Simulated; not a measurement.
# B4La2Ni5, PBE: a self-consistent calculation at fixed positions

Program: an electronic-structure code (development build), plane waves with its own PAW datasets. The cell is disordered. It was generated, and needn't be a real material.

## Input

Lengths are in Å, energies in eV and positions fractional. Keys for the starting density, mixing and convergence are left out.

```yaml
crystal:
  lattice:
    - [4.879866, -0.822648, -1.143582]
    - [0.504987, 4.598523, 0.627221]
    - [0.188195, 0.126438, 6.177494]
  atoms:
    - { symbol: B, position: [0.690068, 0.055738, 0.498518] }
    - { symbol: B, position: [0.67479, 0.800269, 0.263984] }
    - { symbol: La, position: [0.219115, 0.906024, 0.325235] }
    - { symbol: La, position: [0.716963, 0.62151, 0.795121] }
    - { symbol: Ni, position: [0.874649, 0.452269, 0.438687] }
    - { symbol: Ni, position: [0.234847, 0.850405, 0.836365] }
    - { symbol: Ni, position: [0.274201, 0.289596, 0.627287] }
    - { symbol: Ni, position: [0.177858, 0.451506, 0.085309] }
    - { symbol: Ni, position: [0.624881, 0.237061, 0.159402] }
    - { symbol: B, position: [0.582795, 0.095141, 0.861848] }
    - { symbol: B, position: [0.467051, 0.450758, 0.363955] }
kpoints:
  mp_grid: { grid: [4, 4, 3], shift: [0.5, 0.0, 0.0] }
magnetization:
  spin_polarized: false
scf:
  occupations: { method: fermi_dirac }
  lower_state_search: "off"
hamiltonian:
  pseudopotentials: { kind: paw }
  xc: pbe
basis:
  ecutwfc: 420
```

## Result

- Free energy: -42317.8475 eV per cell, -3847.0770 eV per atom (its zero depends on the PAW datasets)
- Energy extrapolated to zero smearing: -42317.7325 eV per cell
- Valence electrons: 124
- k-points at the start of the run: 24
- Spin: not polarised

Electrons near each atom are the smooth valence density's integral over a sphere (radii in Å: B 1.15, La 1.40, Ni 1.38). The spheres may overlap, only waves up to 11 Å⁻¹ are summed, and the values aren't ionic charges.

| Atom | Electrons |
|---|---|
| B 1 | 2.80 |
| B 2 | 2.85 |
| La 3 | 8.63 |
| La 4 | 8.61 |
| Ni 5 | 18.32 |
| Ni 6 | 17.89 |
| Ni 7 | 18.03 |
| Ni 8 | 17.85 |
| Ni 9 | 18.35 |
| B 10 | 2.84 |
| B 11 | 3.12 |

Long-wave Fourier components of the smooth valence density, as its integral over the cell times exp(-iG·r), in electrons:

| h k l | d, Å | Re | Im |
|---|---|---|---|
| 0 0 1 | 5.995 | 0.64 | -4.45 |
| 1 0 0 | 4.970 | -0.06 | -18.9 |
| 0 1 0 | 4.603 | -20.3 | -19.6 |
| 1 0 -1 | 4.239 | -27.2 | -9.98 |
| 0 1 1 | 3.935 | -9.66 | 18.7 |
| 1 0 1 | 3.514 | 12.5 | -9.83 |
| 1 -1 0 | 3.476 | -20.1 | -15.4 |
| 0 1 -1 | 3.421 | 20.6 | -2.52 |
| 1 -1 -1 | 3.381 | -14.5 | -10.6 |
| 1 1 0 | 3.286 | -8.05 | 3.06 |
| 0 0 2 | 2.997 | -2.43 | -7.92 |
| 1 1 -1 | 2.908 | 2.97 | 20.7 |
| 1 1 1 | 2.855 | 25.6 | 13.6 |
| 1 0 -2 | 2.812 | 22.9 | -7.98 |

This state isn't known to be the ground state.
